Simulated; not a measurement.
# YCl6EuCs2, r2SCAN: a self-consistent calculation at fixed positions

Program: an electronic-structure code (development build), plane waves with its own PAW datasets. The cell is a known structure type with other elements put in, then strained and with its atoms displaced. It was generated, and needn't be a real material.

## Input

Lengths are in Å, energies in eV and positions fractional. Keys for the starting density, mixing and convergence are left out.

```yaml
crystal:
  lattice:
    - [-0.02587, 5.344739, 5.431414]
    - [5.274504, 0.018026, 5.387519]
    - [5.333481, 5.359821, -0.040951]
  atoms:
    - { symbol: "Y", position: [0.028248, 0.027801, 0.013449] }
    - { symbol: Cl, position: [0.762813, 0.243489, 0.272868] }
    - { symbol: Cl, position: [0.238484, 0.748275, 0.276227] }
    - { symbol: Cl, position: [0.277625, 0.72687, 0.747603] }
    - { symbol: Cl, position: [0.723826, 0.244625, 0.808421] }
    - { symbol: Cl, position: [0.276031, 0.250937, 0.734954] }
    - { symbol: Cl, position: [0.725432, 0.715967, 0.240587] }
    - { symbol: Eu, position: [0.51426, 0.464462, 0.528462] }
    - { symbol: Cs, position: [0.259779, 0.251839, 0.289452] }
    - { symbol: Cs, position: [0.665665, 0.729069, 0.830392] }
kpoints:
  mp_grid: { grid: [3, 3, 3], shift: [0.5, 0.0, 0.5] }
magnetization:
  spin_polarized: false
scf:
  occupations: { method: fermi_dirac }
  lower_state_search: standard
hamiltonian:
  pseudopotentials: { kind: paw }
  xc: r2scan
basis:
  ecutwfc: 500
```

## Result

- Free energy: -30527.1926 eV per cell, -3052.7193 eV per atom (its zero depends on the PAW datasets)
- Energy extrapolated to zero smearing: -30527.0587 eV per cell
- Valence electrons: 88
- k-points at the start of the run: 14
- Spin: not polarised

Electrons near each atom are the smooth valence density's integral over a sphere (radii in Å: Y 1.40, Cl 1.28, Eu 1.40, Cs 1.40). The spheres may overlap, only waves up to 11 Å⁻¹ are summed, and the values aren't ionic charges.

| Atom | Electrons |
|---|---|
| Y 1 | 8.94 |
| Cl 2 | 6.35 |
| Cl 3 | 6.30 |
| Cl 4 | 6.29 |
| Cl 5 | 6.29 |
| Cl 6 | 6.38 |
| Cl 7 | 6.29 |
| Eu 8 | 15.08 |
| Cs 9 | 6.68 |
| Cs 10 | 6.70 |

Long-wave Fourier components of the smooth valence density, as its integral over the cell times exp(-iG·r), in electrons:

| h k l | d, Å | Re | Im |
|---|---|---|---|
| 0 0 1 | 6.237 | -3.81 | 0.91 |
| 1 0 0 | 6.213 | -12.6 | -1.11 |
| 1 1 1 | 6.174 | -6.81 | -3.76 |
| 0 1 0 | 6.146 | -8.18 | -4.86 |
| 1 1 0 | 5.429 | 22.3 | -4.28 |
| 1 0 1 | 5.343 | 20.6 | -3.73 |
| 0 1 1 | 5.316 | 21.0 | 1.26 |
| 1 0 -1 | 3.829 | 15.0 | 9.83 |
| 2 1 1 | 3.809 | 15.7 | -7.75 |
| 0 1 -1 | 3.807 | 16.1 | 6.16 |
| 1 1 2 | 3.780 | 15.9 | -2.47 |
| 1 2 1 | 3.769 | 16.6 | -5.25 |
| 1 -1 0 | 3.757 | 16.8 | -2.00 |
| 1 1 -1 | 3.279 | -4.17 | -6.37 |

This state isn't known to be the ground state.
